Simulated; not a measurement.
# HgSc, r2SCAN: a self-consistent calculation at fixed positions

Program: an electronic-structure code (development build), plane waves with its own PAW datasets. The cell is a known structure type with other elements put in, at an estimated volume. It was generated, and needn't be a real material.

## Input

Lengths are in Å, energies in eV and positions fractional. Keys for the starting density, mixing and convergence are left out.

```yaml
crystal:
  lattice:
    - [3.542883, 0.0, 0.0]
    - [0.0, 3.542883, 0.0]
    - [0.0, 0.0, 3.542883]
  atoms:
    - { symbol: Hg, position: [0.0, 0.0, 0.0] }
    - { symbol: Sc, position: [0.5, 0.5, 0.5] }
kpoints:
  mp_grid: { grid: [5, 5, 5], shift: [0.0, 0.0, 0.0] }
magnetization:
  spin_polarized: false
scf:
  occupations: { method: fermi_dirac }
  lower_state_search: "off"
hamiltonian:
  pseudopotentials: { kind: paw }
  xc: r2scan
basis:
  ecutwfc: 500
```

## Result

- Free energy: -15969.4019 eV per cell, -7984.7009 eV per atom (its zero depends on the PAW datasets)
- Energy extrapolated to zero smearing: -15969.3572 eV per cell
- Valence electrons: 31
- k-points at the start of the run: 10
- Spin: not polarised

Electrons near each atom are the smooth valence density's integral over a sphere (radii in Å: Hg 1.40, Sc 1.40). The spheres may overlap, only waves up to 11 Å⁻¹ are summed, and the values aren't ionic charges.

| Atom | Electrons |
|---|---|
| Hg 1 | 18.70 |
| Sc 2 | 9.36 |

Long-wave Fourier components of the smooth valence density, as its integral over the cell times exp(-iG·r), in electrons:

| h k l | d, Å | Re | Im |
|---|---|---|---|
| 0 0 1 | 3.543 | 7.06 | 0.00 |
| 0 1 0 | 3.543 | 7.06 | 0.00 |
| 1 0 0 | 3.543 | 7.06 | 0.00 |
| 0 1 1 | 2.505 | 15.7 | 0.00 |
| 0 1 -1 | 2.505 | 15.7 | 0.00 |
| 1 0 1 | 2.505 | 15.7 | 0.00 |
| 1 0 -1 | 2.505 | 15.7 | 0.00 |
| 1 1 0 | 2.505 | 15.7 | 0.00 |
| 1 -1 0 | 2.505 | 15.7 | 0.00 |
| 1 1 1 | 2.046 | 3.70 | 0.00 |
| 1 1 -1 | 2.046 | 3.70 | 0.00 |
| 1 -1 1 | 2.046 | 3.70 | 0.00 |
| 1 -1 -1 | 2.046 | 3.70 | 0.00 |
| 0 0 2 | 1.771 | 9.65 | 0.00 |

This state isn't known to be the ground state.
